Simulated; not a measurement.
# Mn2Se2, PBE: a self-consistent calculation at fixed positions

Program: an electronic-structure code (development build), plane waves with its own PAW datasets. The cell is a known structure type with other elements put in, at an estimated volume. It was generated, and needn't be a real material.

## Input

Lengths are in Å, energies in eV and positions fractional. Keys for the starting density, mixing and convergence are left out.

```yaml
crystal:
  lattice:
    - [3.581367, 0.0, 0.0]
    - [-1.790683, 3.101556, 0.0]
    - [0.0, 0.0, 6.022096]
  atoms:
    - { symbol: Mn, position: [0.3333, 0.6667, 0.25] }
    - { symbol: Mn, position: [0.6666, 0.3333, 0.75] }
    - { symbol: Se, position: [0.0, 0.0, 0.0] }
    - { symbol: Se, position: [0.0, 0.0, 0.5] }
kpoints:
  mp_grid: { grid: [6, 6, 3], shift: [0.0, 0.0, 0.5] }
magnetization:
  spin_polarized: false
scf:
  occupations: { method: fermi_dirac }
  lower_state_search: "off"
hamiltonian:
  pseudopotentials: { kind: paw }
  xc: pbe
basis:
  ecutwfc: 420
```

## Result

- Free energy: -18733.7578 eV per cell, -4683.4394 eV per atom (its zero depends on the PAW datasets)
- Energy extrapolated to zero smearing: -18733.5947 eV per cell
- Valence electrons: 62
- k-points at the start of the run: 26
- Spin: not polarised

Electrons near each atom are the smooth valence density's integral over a sphere (radii in Å: Mn 1.40, Se 1.40). The spheres may overlap, only waves up to 11 Å⁻¹ are summed, and the values aren't ionic charges.

| Atom | Electrons |
|---|---|
| Mn 1 | 14.49 |
| Mn 2 | 14.49 |
| Se 3 | 15.21 |
| Se 4 | 15.21 |

Long-wave Fourier components of the smooth valence density, as its integral over the cell times exp(-iG·r), in electrons:

| h k l | d, Å | Re | Im |
|---|---|---|---|
| 0 1 0 | 3.102 | 11.5 | 0.00 |
| 1 -1 0 | 3.102 | 11.5 | 0.00 |
| 1 0 0 | 3.102 | 11.5 | 0.00 |
| 0 0 2 | 3.011 | 0.89 | 0.00 |
| 0 1 1 | 2.757 | 17.1 | 0.00 |
| 0 1 -1 | 2.757 | -17.1 | 0.00 |
| 1 0 1 | 2.757 | -17.1 | -0.01 |
| 1 0 -1 | 2.757 | 17.1 | 0.01 |
| 1 -1 1 | 2.757 | 17.1 | 0.01 |
| 1 -1 -1 | 2.757 | -17.1 | -0.01 |
| 0 1 2 | 2.160 | 24.8 | 0.00 |
| 0 1 -2 | 2.160 | 24.8 | 0.00 |
| 1 0 2 | 2.160 | 24.8 | 0.00 |
| 1 0 -2 | 2.160 | 24.8 | 0.00 |

This state isn't known to be the ground state.
